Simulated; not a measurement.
# K2GeCl5Cd, a composed functional: a self-consistent calculation at fixed positions

Program: an electronic-structure code (development build), plane waves with its own PAW datasets. The cell is a crystal's, with a point defect. It was generated, and needn't be a real material.

## Input

Lengths are in Å, energies in eV and positions fractional. Keys for the starting density, mixing and convergence are left out.

```yaml
crystal:
  lattice:
    - [-0.060184, 4.897323, 4.90898]
    - [4.956889, -0.185719, 5.034516]
    - [4.923751, 4.989721, -0.152582]
  atoms:
    - { symbol: K, position: [0.256394, 0.245171, 0.228032] }
    - { symbol: K, position: [0.73154, 0.763196, 0.76428] }
    - { symbol: Ge, position: [0.999625, 0.993414, 0.989757] }
    - { symbol: Cl, position: [0.766148, 0.236588, 0.23707] }
    - { symbol: Cl, position: [0.224165, 0.77301, 0.234497] }
    - { symbol: Cl, position: [0.240174, 0.762282, 0.779173] }
    - { symbol: Cl, position: [0.757338, 0.240818, 0.773952] }
    - { symbol: Cd, position: [0.212332, 0.233311, 0.765684] }
    - { symbol: Cl, position: [0.7696, 0.756314, 0.242788] }
kpoints:
  mp_grid: { grid: [3, 3, 3], shift: [0.5, 0.5, 0.0] }
magnetization:
  spin_polarized: false
scf:
  occupations: { method: fermi_dirac }
  lower_state_search: "off"
hamiltonian:
  pseudopotentials: { kind: paw }
  xc: { exchange: r2scan, correlation: pbesol }
total_charge: -1
basis:
  ecutwfc: 500
```

## Result

- Free energy: -21114.4998 eV per cell, -2346.0555 eV per atom (its zero depends on the PAW datasets)
- Energy extrapolated to zero smearing: -21114.4996 eV per cell
- Valence electrons: 88
- k-points at the start of the run: 14
- Spin: not polarised

Electrons near each atom are the smooth valence density's integral over a sphere (radii in Å: K 1.40, Ge 1.40, Cl 1.28, Cd 1.40). The spheres may overlap, only waves up to 11 Å⁻¹ are summed, and the values aren't ionic charges.

| Atom | Electrons |
|---|---|
| K 1 | 7.81 |
| K 2 | 7.80 |
| Ge 3 | 13.46 |
| Cl 4 | 6.31 |
| Cl 5 | 6.33 |
| Cl 6 | 6.37 |
| Cl 7 | 6.33 |
| Cd 8 | 18.91 |
| Cl 9 | 6.29 |

Long-wave Fourier components of the smooth valence density, as its integral over the cell times exp(-iG·r), in electrons:

| h k l | d, Å | Re | Im |
|---|---|---|---|
| 0 1 0 | 5.924 | 17.4 | -11.4 |
| 0 0 1 | 5.872 | 19.0 | 12.4 |
| 1 0 0 | 5.733 | 18.1 | -11.3 |
| 1 1 1 | 5.641 | 18.7 | -10.3 |
| 1 1 0 | 5.042 | -1.06 | -4.50 |
| 1 0 1 | 5.030 | 20.9 | 0.71 |
| 0 1 1 | 4.970 | 21.1 | 1.14 |
| 0 1 -1 | 3.664 | 3.14 | -2.94 |
| 1 -1 0 | 3.569 | 23.9 | 1.27 |
| 1 0 -1 | 3.550 | 3.44 | -4.24 |
| 1 2 1 | 3.529 | 3.54 | -2.73 |
| 1 1 2 | 3.502 | 23.7 | 5.57 |
| 2 1 1 | 3.467 | 4.48 | -4.99 |
| 1 -1 1 | 3.092 | 6.82 | 10.2 |

This state isn't known to be the ground state.
